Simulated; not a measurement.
# SbLa2I2, PBE: a self-consistent calculation at fixed positions

Program: an electronic-structure code (development build), plane waves with its own PAW datasets. The cell is a known structure type with other elements put in, then strained and with its atoms displaced. It was generated, and needn't be a real material.

## Input

Lengths are in Å, energies in eV and positions fractional. Keys for the starting density, mixing and convergence are left out.

```yaml
crystal:
  lattice:
    - [2.164393, 3.858229, 0.042618]
    - [-2.33098, 3.954408, 0.01993]
    - [-2.220249, 1.438055, 10.951018]
  atoms:
    - { symbol: Sb, position: [0.929426, 0.951312, 0.999026] }
    - { symbol: La, position: [0.395314, 0.134723, 0.1467] }
    - { symbol: La, position: [0.554419, 0.767603, 0.851964] }
    - { symbol: I, position: [0.868738, 0.371268, 0.37284] }
    - { symbol: I, position: [0.185013, 0.572867, 0.647404] }
kpoints:
  mp_grid: { grid: [5, 5, 2], shift: [0.5, 0.0, 0.5] }
magnetization:
  spin_polarized: false
scf:
  occupations: { method: gaussian, width: 0.0406 }
  lower_state_search: "off"
hamiltonian:
  pseudopotentials: { kind: paw }
  xc: pbe
basis:
  ecutwfc: 420
```

## Result

- Free energy: -34016.1656 eV per cell, -6803.2331 eV per atom (its zero depends on the PAW datasets)
- Energy extrapolated to zero smearing: -34016.1642 eV per cell
- Valence electrons: 71
- k-points at the start of the run: 25
- Spin: not polarised

Electrons near each atom are the smooth valence density's integral over a sphere (radii in Å: Sb 1.40, La 1.40, I 1.40). The spheres may overlap, only waves up to 11 Å⁻¹ are summed, and the values aren't ionic charges.

| Atom | Electrons |
|---|---|
| Sb 1 | 13.51 |
| La 2 | 8.24 |
| La 3 | 8.22 |
| I 4 | 15.07 |
| I 5 | 15.08 |

Long-wave Fourier components of the smooth valence density, as its integral over the cell times exp(-iG·r), in electrons:

| h k l | d, Å | Re | Im |
|---|---|---|---|
| 0 0 1 | 10.950 | 5.22 | 1.48 |
| 0 0 2 | 5.475 | 4.11 | 0.74 |
| 0 1 1 | 3.938 | 6.82 | 1.83 |
| 1 1 0 | 3.869 | 1.14 | 3.31 |
| 0 1 0 | 3.858 | -4.74 | 1.20 |
| 1 1 1 | 3.812 | -11.4 | 8.48 |
| 1 0 0 | 3.805 | 12.9 | 0.84 |
| 1 0 -1 | 3.710 | -15.6 | 6.70 |
| 0 0 3 | 3.650 | 20.3 | -3.79 |
| 0 1 2 | 3.571 | 16.5 | 0.81 |
| 1 1 -1 | 3.503 | 15.2 | 3.65 |
| 1 0 1 | 3.489 | 6.37 | 1.39 |
| 0 1 -1 | 3.398 | 39.6 | 10.9 |
| 1 1 2 | 3.380 | 35.5 | 7.68 |

This state isn't known to be the ground state.
